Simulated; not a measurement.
# Sb4Nd3Pt7, PBE: a self-consistent calculation at fixed positions

Program: an electronic-structure code (development build), plane waves with its own PAW datasets. The cell matches entry 1532202 of the Crystallography Open Database, at 1.019 times its volume per atom.

## Input

Lengths are in Å, energies in eV and positions fractional. Keys for the starting density, mixing and convergence are left out.

```yaml
crystal:
  lattice:
    - [0.0, 4.319514, 0.0]
    - [8.270768, -2.159757, 0.0]
    - [-1.804185, 2.159757, -8.106349]
  atoms:
    - { symbol: Sb, position: [0.3629, 0.1342, 0.4084] }
    - { symbol: Sb, position: [0.6371, 0.8658, 0.5916] }
    - { symbol: Nd, position: [0.174, 0.6627, 0.3147] }
    - { symbol: Nd, position: [0.826, 0.3373, 0.6853] }
    - { symbol: Nd, position: [0.5, 0.0, 0.0] }
    - { symbol: Pt, position: [0.1703, 0.0656, 0.725] }
    - { symbol: Pt, position: [0.8297, 0.9344, 0.275] }
    - { symbol: Pt, position: [0.37658, 0.60016, 0.847] }
    - { symbol: Pt, position: [0.62342, 0.39984, 0.153] }
    - { symbol: Pt, position: [0.01363, 0.70966, 0.6824] }
    - { symbol: Pt, position: [0.98637, 0.29034, 0.3176] }
    - { symbol: Pt, position: [0.5, 0.5, 0.5] }
    - { symbol: Sb, position: [0.1714, 0.3171, 0.9743] }
    - { symbol: Sb, position: [0.8286, 0.6829, 0.0257] }
kpoints:
  mp_grid: { grid: [5, 3, 3], shift: [0.5, 0.5, 0.0] }
magnetization:
  spin_polarized: false
scf:
  occupations: { method: fermi_dirac }
  lower_state_search: "off"
hamiltonian:
  pseudopotentials: { kind: paw }
  xc: pbe
basis:
  ecutwfc: 420
```

## Result

- Free energy: -135599.3050 eV per cell, -9685.6646 eV per atom (its zero depends on the PAW datasets)
- Energy extrapolated to zero smearing: -135598.3473 eV per cell
- Valence electrons: 228
- k-points at the start of the run: 23
- Spin: not polarised

Electrons near each atom are the smooth valence density's integral over a sphere (radii in Å: Sb 1.40, Nd 1.40, Pt 1.40). The spheres may overlap, only waves up to 11 Å⁻¹ are summed, and the values aren't ionic charges.

| Atom | Electrons |
|---|---|
| Sb 1 | 13.23 |
| Sb 2 | 13.23 |
| Nd 3 | 11.56 |
| Nd 4 | 11.56 |
| Nd 5 | 11.47 |
| Pt 6 | 17.07 |
| Pt 7 | 17.07 |
| Pt 8 | 17.13 |
| Pt 9 | 17.13 |
| Pt 10 | 17.04 |
| Pt 11 | 17.04 |
| Pt 12 | 16.93 |
| Sb 13 | 13.34 |
| Sb 14 | 13.34 |

Long-wave Fourier components of the smooth valence density, as its integral over the cell times exp(-iG·r), in electrons:

| h k l | d, Å | Re | Im |
|---|---|---|---|
| 0 0 1 | 8.106 | -9.96 | 0.00 |
| 0 1 0 | 8.073 | -15.0 | 0.00 |
| 0 1 -1 | 6.466 | 10.8 | 0.00 |
| 0 1 1 | 5.185 | -27.8 | 0.00 |
| 1 0 0 | 4.097 | 2.60 | 0.00 |
| 1 -1 1 | 4.097 | 2.60 | 0.00 |
| 0 0 2 | 4.053 | -13.3 | 0.00 |
| 0 2 0 | 4.037 | 0.39 | 0.00 |
| 1 0 1 | 3.987 | 20.0 | 0.00 |
| 1 -1 0 | 3.987 | 20.0 | 0.00 |
| 0 1 -2 | 3.986 | -23.9 | 0.00 |
| 0 2 -1 | 3.974 | -25.6 | 0.00 |
| 1 0 -1 | 3.396 | -19.2 | 0.00 |
| 1 -1 2 | 3.396 | -19.2 | 0.00 |

This state isn't known to be the ground state.
